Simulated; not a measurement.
# Os2Ge4, a composed functional: a self-consistent calculation at fixed positions

Program: an electronic-structure code (development build), plane waves with its own PAW datasets. The cell is a known structure type with other elements put in, then strained and with its atoms displaced. It was generated, and needn't be a real material.

## Input

Lengths are in Å, energies in eV and positions fractional. Keys for the starting density, mixing and convergence are left out.

```yaml
crystal:
  lattice:
    - [-0.003445, 4.815825, -0.079296]
    - [0.082869, -2.481077, 4.541031]
    - [4.131915, 2.404917, 0.036813]
  atoms:
    - { symbol: Os, position: [0.989437, 0.989368, 0.992067] }
    - { symbol: Os, position: [0.232236, 0.531296, 0.512485] }
    - { symbol: Ge, position: [0.639651, 0.95566, 0.659618] }
    - { symbol: Ge, position: [0.327342, 0.018815, 0.34812] }
    - { symbol: Ge, position: [0.61805, 0.496037, 0.828047] }
    - { symbol: Ge, position: [0.948305, 0.511606, 0.096756] }
kpoints:
  mp_grid: { grid: [5, 4, 4], shift: [0.5, 0.5, 0.5] }
magnetization:
  spin_polarized: false
scf:
  occupations: { method: gaussian, width: 0.0171 }
  lower_state_search: "off"
hamiltonian:
  pseudopotentials: { kind: paw }
  xc: { exchange: r2scan, correlation: pbe }
basis:
  ecutwfc: 500
```

## Result

- Free energy: -39996.2055 eV per cell, -6666.0342 eV per atom (its zero depends on the PAW datasets)
- Energy extrapolated to zero smearing: -39996.2053 eV per cell
- Valence electrons: 88
- k-points at the start of the run: 40
- Spin: not polarised

Electrons near each atom are the smooth valence density's integral over a sphere (radii in Å: Os 1.40, Ge 1.40). The spheres may overlap, only waves up to 11 Å⁻¹ are summed, and the values aren't ionic charges.

| Atom | Electrons |
|---|---|
| Os 1 | 14.95 |
| Os 2 | 15.09 |
| Ge 3 | 13.31 |
| Ge 4 | 13.18 |
| Ge 5 | 13.38 |
| Ge 6 | 13.36 |

Long-wave Fourier components of the smooth valence density, as its integral over the cell times exp(-iG·r), in electrons:

| h k l | d, Å | Re | Im |
|---|---|---|---|
| 0 1 0 | 4.497 | -0.29 | 5.61 |
| 0 0 1 | 4.132 | 2.00 | 5.33 |
| 1 -1 0 | 3.845 | -2.73 | -1.30 |
| 1 -1 1 | 3.789 | 1.36 | -4.68 |
| 1 0 1 | 3.760 | 2.67 | 5.12 |
| 1 0 0 | 3.711 | 2.59 | -0.73 |
| 0 1 1 | 3.099 | -7.56 | -4.92 |
| 0 1 -1 | 2.989 | -2.18 | 1.80 |
| 1 -2 0 | 2.488 | 9.26 | 3.31 |
| 1 -2 1 | 2.443 | -7.58 | 3.69 |
| 1 1 1 | 2.421 | 2.52 | -0.20 |
| 2 -1 1 | 2.407 | 1.09 | 2.64 |
| 1 1 0 | 2.380 | -6.02 | -1.95 |
| 1 -1 -1 | 2.339 | 18.8 | -20.7 |

This state isn't known to be the ground state.
